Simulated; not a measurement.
# Ge11O24, r2SCAN: a self-consistent calculation at fixed positions

Program: an electronic-structure code (development build), plane waves with its own PAW datasets. The cell is a crystal's, with a point defect. It was generated, and needn't be a real material.

## Input

Lengths are in Å, energies in eV and positions fractional. Keys for the starting density, mixing and convergence are left out.

```yaml
crystal:
  lattice:
    - [4.45944409, 4.45944409, 0.0]
    - [-4.45944409, 4.45944409, 0.0]
    - [0.0, 0.0, 8.8296993]
  atoms:
    - { symbol: Ge, position: [0.0, 0.0, 0.333333333] }
    - { symbol: Ge, position: [0.0, 0.0, 0.666666667] }
    - { symbol: Ge, position: [0.5, 0.5, 0.0] }
    - { symbol: Ge, position: [0.5, 0.5, 0.333333333] }
    - { symbol: Ge, position: [0.5, 0.5, 0.666666667] }
    - { symbol: Ge, position: [0.5, 0.0, 0.166666667] }
    - { symbol: Ge, position: [0.5, 0.0, 0.5] }
    - { symbol: Ge, position: [0.5, 0.0, 0.833333333] }
    - { symbol: Ge, position: [0.0, 0.5, 0.166666667] }
    - { symbol: Ge, position: [0.0, 0.5, 0.5] }
    - { symbol: Ge, position: [0.0, 0.5, 0.833333333] }
    - { symbol: O, position: [0.31470468, 0.0, 0.0], spin: 0.1667 }
    - { symbol: O, position: [0.304, 0.0, 0.333333333] }
    - { symbol: O, position: [0.304, 0.0, 0.666666667] }
    - { symbol: O, position: [0.804, 0.5, 0.0] }
    - { symbol: O, position: [0.804, 0.5, 0.333333333] }
    - { symbol: O, position: [0.804, 0.5, 0.666666667] }
    - { symbol: O, position: [0.68529532, 0.0, 0.0], spin: 0.1667 }
    - { symbol: O, position: [0.696, 0.0, 0.333333333] }
    - { symbol: O, position: [0.696, 0.0, 0.666666667] }
    - { symbol: O, position: [0.196, 0.5, 0.0] }
    - { symbol: O, position: [0.196, 0.5, 0.333333333] }
    - { symbol: O, position: [0.196, 0.5, 0.666666667] }
    - { symbol: O, position: [0.5, 0.696, 0.166666667] }
    - { symbol: O, position: [0.5, 0.696, 0.5] }
    - { symbol: O, position: [0.5, 0.696, 0.833333333] }
    - { symbol: O, position: [0.0, 0.202884959, 0.172521224], spin: 0.1667 }
    - { symbol: O, position: [0.0, 0.196, 0.5] }
    - { symbol: O, position: [0.0, 0.202884959, 0.827478776], spin: 0.1667 }
    - { symbol: O, position: [0.5, 0.304, 0.166666667] }
    - { symbol: O, position: [0.5, 0.304, 0.5] }
    - { symbol: O, position: [0.5, 0.304, 0.833333333] }
    - { symbol: O, position: [0.0, 0.797115041, 0.172521224], spin: 0.1667 }
    - { symbol: O, position: [0.0, 0.804, 0.5] }
    - { symbol: O, position: [0.0, 0.797115041, 0.827478776], spin: 0.1667 }
kpoints:
  mp_grid: { grid: [3, 3, 2], shift: [0.5, 0.5, 0.0] }
magnetization:
  spin_polarized: true
scf:
  occupations: { method: fermi_dirac, width: 0.0121 }
hamiltonian:
  pseudopotentials: { kind: paw }
  xc: r2scan
basis:
  ecutwfc: 500
total_charge: -3
```

## Result

- Free energy: -60942.2065 eV per cell, -1741.2059 eV per atom (its zero depends on the PAW datasets)
- Energy extrapolated to zero smearing: -60942.2065 eV per cell
- Valence electrons: 301
- k-points at the start of the run: 8
- Spin: collinear

Electrons near each atom are the smooth valence density's integral over a sphere (radii in Å: Ge 1.40, O 0.95). The spheres may overlap, only waves up to 11 Å⁻¹ are summed, and the values aren't ionic charges. The spin moments are the program's own, from other spheres that don't overlap.

| Atom | Electrons | Spin moment, μB |
|---|---|---|
| Ge 1 | 14.16 | 0.00 |
| Ge 2 | 14.16 | 0.00 |
| Ge 3 | 14.12 | 0.00 |
| Ge 4 | 14.15 | 0.00 |
| Ge 5 | 14.15 | 0.00 |
| Ge 6 | 14.28 | -0.01 |
| Ge 7 | 14.14 | 0.00 |
| Ge 8 | 14.28 | -0.01 |
| Ge 9 | 14.31 | 0.00 |
| Ge 10 | 14.11 | 0.00 |
| Ge 11 | 14.31 | 0.00 |
| O 12 | 5.66 | 0.38 |
| O 13 | 5.84 | 0.00 |
| O 14 | 5.84 | 0.00 |
| O 15 | 5.84 | 0.00 |
| O 16 | 5.85 | 0.00 |
| O 17 | 5.85 | 0.00 |
| O 18 | 5.66 | 0.38 |
| O 19 | 5.84 | 0.00 |
| O 20 | 5.84 | 0.00 |
| O 21 | 5.84 | 0.00 |
| O 22 | 5.85 | 0.00 |
| O 23 | 5.85 | 0.00 |
| O 24 | 5.84 | 0.00 |
| O 25 | 5.85 | 0.00 |
| O 26 | 5.84 | 0.00 |
| O 27 | 5.74 | 0.05 |
| O 28 | 5.85 | 0.00 |
| O 29 | 5.74 | 0.05 |
| O 30 | 5.84 | 0.00 |
| O 31 | 5.85 | 0.00 |
| O 32 | 5.84 | 0.00 |
| O 33 | 5.74 | 0.05 |
| O 34 | 5.85 | 0.00 |
| O 35 | 5.74 | 0.05 |

Long-wave Fourier components of the smooth valence density, as its integral over the cell times exp(-iG·r), in electrons:

| h k l | d, Å | Re | Im |
|---|---|---|---|
| 0 0 1 | 8.830 | -13.5 | 0.00 |
| 1 0 0 | 6.307 | -12.5 | 0.00 |
| 0 1 0 | 6.307 | -13.1 | 0.00 |
| 0 1 1 | 5.132 | -12.2 | 0.00 |
| 0 1 -1 | 5.132 | -12.2 | 0.00 |
| 1 0 1 | 5.132 | -12.9 | 0.00 |
| 1 0 -1 | 5.132 | -12.9 | 0.00 |
| 1 1 0 | 4.459 | -12.6 | 0.00 |
| 1 -1 0 | 4.459 | -12.6 | 0.00 |
| 0 0 2 | 4.415 | -12.6 | 0.00 |
| 1 1 1 | 3.981 | -11.9 | 0.00 |
| 1 1 -1 | 3.981 | -11.9 | 0.00 |
| 1 -1 1 | 3.981 | -11.9 | 0.00 |
| 1 -1 -1 | 3.981 | -11.9 | 0.00 |

This state isn't known to be the ground state.
